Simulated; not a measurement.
# Pr2Au2Sb2, PBE +U: a self-consistent calculation at fixed positions

Program: an electronic-structure code (development build), plane waves with its own PAW datasets. The cell is a known structure type with other elements put in, then strained and with its atoms displaced. It was generated, and needn't be a real material.

## Input

Lengths are in Å, energies in eV and positions fractional. Keys for the starting density, mixing and convergence are left out.

```yaml
crystal:
  lattice:
    - [4.693525, -0.046722, 0.08018]
    - [-2.387225, 4.122592, -0.147566]
    - [0.143989, -0.222867, 8.272906]
  atoms:
    - { symbol: Pr, position: [0.966082, 0.016119, 0.242795], spin: 2.0 }
    - { symbol: Pr, position: [0.02431, 0.980331, 0.732966], spin: 2.0 }
    - { symbol: Au, position: [0.329381, 0.660913, 0.042826] }
    - { symbol: Au, position: [0.677216, 0.361371, 0.554544] }
    - { symbol: Sb, position: [0.360363, 0.672207, 0.467336] }
    - { symbol: Sb, position: [0.668743, 0.353509, 0.986007] }
kpoints:
  mp_grid: { grid: [5, 5, 2], shift: [0.0, 0.0, 0.5] }
magnetization:
  spin_polarized: true
scf:
  occupations: { method: methfessel_paxton, width: 0.0818 }
hamiltonian:
  pseudopotentials: { kind: paw }
  xc: pbe
  hubbard:
    projectors: all-electron-ortho-atomic
    sites: [{ species: Pr, l: f, u_eff: 3.03 }]
basis:
  ecutwfc: 420
```

## Result

- Free energy: -53140.2426 eV per cell, -8856.7071 eV per atom (its zero depends on the PAW datasets)
- Energy extrapolated to zero smearing: -53140.2427 eV per cell
- Valence electrons: 94
- k-points at the start of the run: 25
- Spin: collinear
- Total spin moment of the cell: about 4.4 μB

Electrons near each atom are the smooth valence density's integral over a sphere (radii in Å: Pr 1.40, Au 1.40, Sb 1.40). The spheres may overlap, only waves up to 11 Å⁻¹ are summed, and the values aren't ionic charges. The spin moments are the program's own, from other spheres that don't overlap.

| Atom | Electrons | Spin moment, μB |
|---|---|---|
| Pr 1 | 10.38 | 2.06 |
| Pr 2 | 10.38 | 2.05 |
| Au 3 | 17.93 | 0.00 |
| Au 4 | 17.94 | 0.00 |
| Sb 5 | 13.22 | -0.01 |
| Sb 6 | 13.21 | -0.01 |

Long-wave Fourier components of the smooth valence density, as the integral over the cell of the density times exp(-iG·r), in electrons:

| h k l | d, Å | Re | Im |
|---|---|---|---|
| 0 0 1 | 8.261 | -0.08 | -0.41 |
| 0 0 2 | 4.130 | 29.0 | -12.8 |
| 1 -1 0 | 4.103 | -6.39 | -0.26 |
| 0 1 0 | 4.094 | -13.2 | 2.34 |
| 1 0 0 | 4.038 | -10.3 | 1.90 |
| 1 -1 1 | 3.759 | 12.6 | 5.24 |
| 0 1 -1 | 3.748 | -8.31 | 4.44 |
| 1 0 1 | 3.632 | -6.73 | -5.46 |
| 1 0 -1 | 3.624 | 7.47 | -6.76 |
| 1 -1 -1 | 3.596 | -16.1 | 4.29 |
| 0 1 1 | 3.594 | 6.92 | 3.04 |
| 1 -1 2 | 2.996 | -29.2 | 2.10 |
| 0 1 -2 | 2.987 | -28.6 | -1.93 |
| 1 0 2 | 2.892 | -25.2 | 1.70 |

This state isn't known to be the ground state. An open f shell has many self-consistent states, and a run often ends in a higher one.
